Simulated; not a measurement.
# Pd3YbB, PBE +U with spin-orbit coupling: a self-consistent calculation at fixed positions

Program: an electronic-structure code (development build), plane waves with its own PAW datasets. The cell is a known structure type with other elements put in, then strained and with its atoms displaced. It was generated, and needn't be a real material.

## Input

Lengths are in Å, energies in eV and positions fractional. Keys for the starting density, mixing and convergence are left out.

```yaml
crystal:
  lattice:
    - [4.042854, -0.019385, 0.070209]
    - [-0.019385, 4.044534, 0.047365]
    - [0.070209, 0.047365, 4.080392]
  atoms:
    - { symbol: Pd, position: [0.989196, 0.490934, 0.494202], spin: 1, spin_axis: [0.0172, 0.01161, 0.99978] }
    - { symbol: Pd, position: [0.494425, 0.001976, 0.476239], spin: 1, spin_axis: [0.0172, 0.01161, 0.99978] }
    - { symbol: Pd, position: [0.522562, 0.493641, 0.000409], spin: 1, spin_axis: [0.0172, 0.01161, 0.99978] }
    - { symbol: Yb, position: [0.996452, 0.982135, 0.996508], spin: 1, spin_axis: [0.0172, 0.01161, 0.99978] }
    - { symbol: B, position: [0.49447, 0.497323, 0.505844] }
kpoints:
  mp_grid: { grid: [5, 5, 5], shift: [0.0, 0.0, 0.0] }
magnetization:
  noncollinear: true
  spin_orbit: true
scf:
  occupations: { method: fermi_dirac }
hamiltonian:
  pseudopotentials: { kind: paw_fr }
  xc: pbe
  hubbard:
    projectors: all-electron-ortho-atomic
    sites: [{ species: Yb, l: f, u_eff: 5.88 }]
basis:
  ecutwfc: 420
```

## Result

- Free energy: -34892.6117 eV per cell, -6978.5223 eV per atom (its zero depends on the PAW datasets)
- Energy extrapolated to zero smearing: -34892.5655 eV per cell
- Valence electrons: 81
- k-points at the start of the run: 125
- Spin: spinor wavefunctions, with every site's spin moment under 0.01 μB

Electrons near each atom are the smooth valence density's integral over a sphere (radii in Å: Pd 1.40, Yb 1.40, B 1.15). The spheres may overlap, only waves up to 11 Å⁻¹ are summed, and the values aren't ionic charges.

| Atom | Electrons |
|---|---|
| Pd 1 | 17.81 |
| Pd 2 | 17.80 |
| Pd 3 | 17.79 |
| Yb 4 | 22.44 |
| B 5 | 3.70 |

Eigenvalues of the Hubbard occupation matrices (spin and orbital together):

- Yb 4 4f: 0.99 0.99 0.99 0.99 0.99 0.99 0.99 0.99 1.00 1.00 1.00 1.00 1.00 1.00

Long-wave Fourier components of the smooth valence density, as its integral over the cell times exp(-iG·r), in electrons:

| h k l | d, Å | Re | Im |
|---|---|---|---|
| 0 0 1 | 4.078 | 3.36 | -2.15 |
| 0 1 0 | 4.044 | 3.11 | 0.58 |
| 1 0 0 | 4.041 | 3.31 | 2.81 |
| 1 0 1 | 2.921 | 6.17 | 3.26 |
| 0 1 1 | 2.906 | 6.10 | 1.22 |
| 1 -1 0 | 2.873 | 5.92 | -4.12 |
| 1 1 0 | 2.844 | 6.01 | -0.56 |
| 0 1 -1 | 2.838 | 6.19 | 3.07 |
| 1 0 -1 | 2.822 | 6.13 | 0.03 |
| 1 1 1 | 2.379 | 40.6 | 4.29 |
| 1 -1 1 | 2.357 | 40.3 | -0.37 |
| 1 -1 -1 | 2.340 | 40.1 | -4.37 |
| 1 1 -1 | 2.289 | 39.2 | 0.24 |
| 0 0 2 | 2.039 | 35.1 | 3.23 |

This state isn't known to be the ground state.
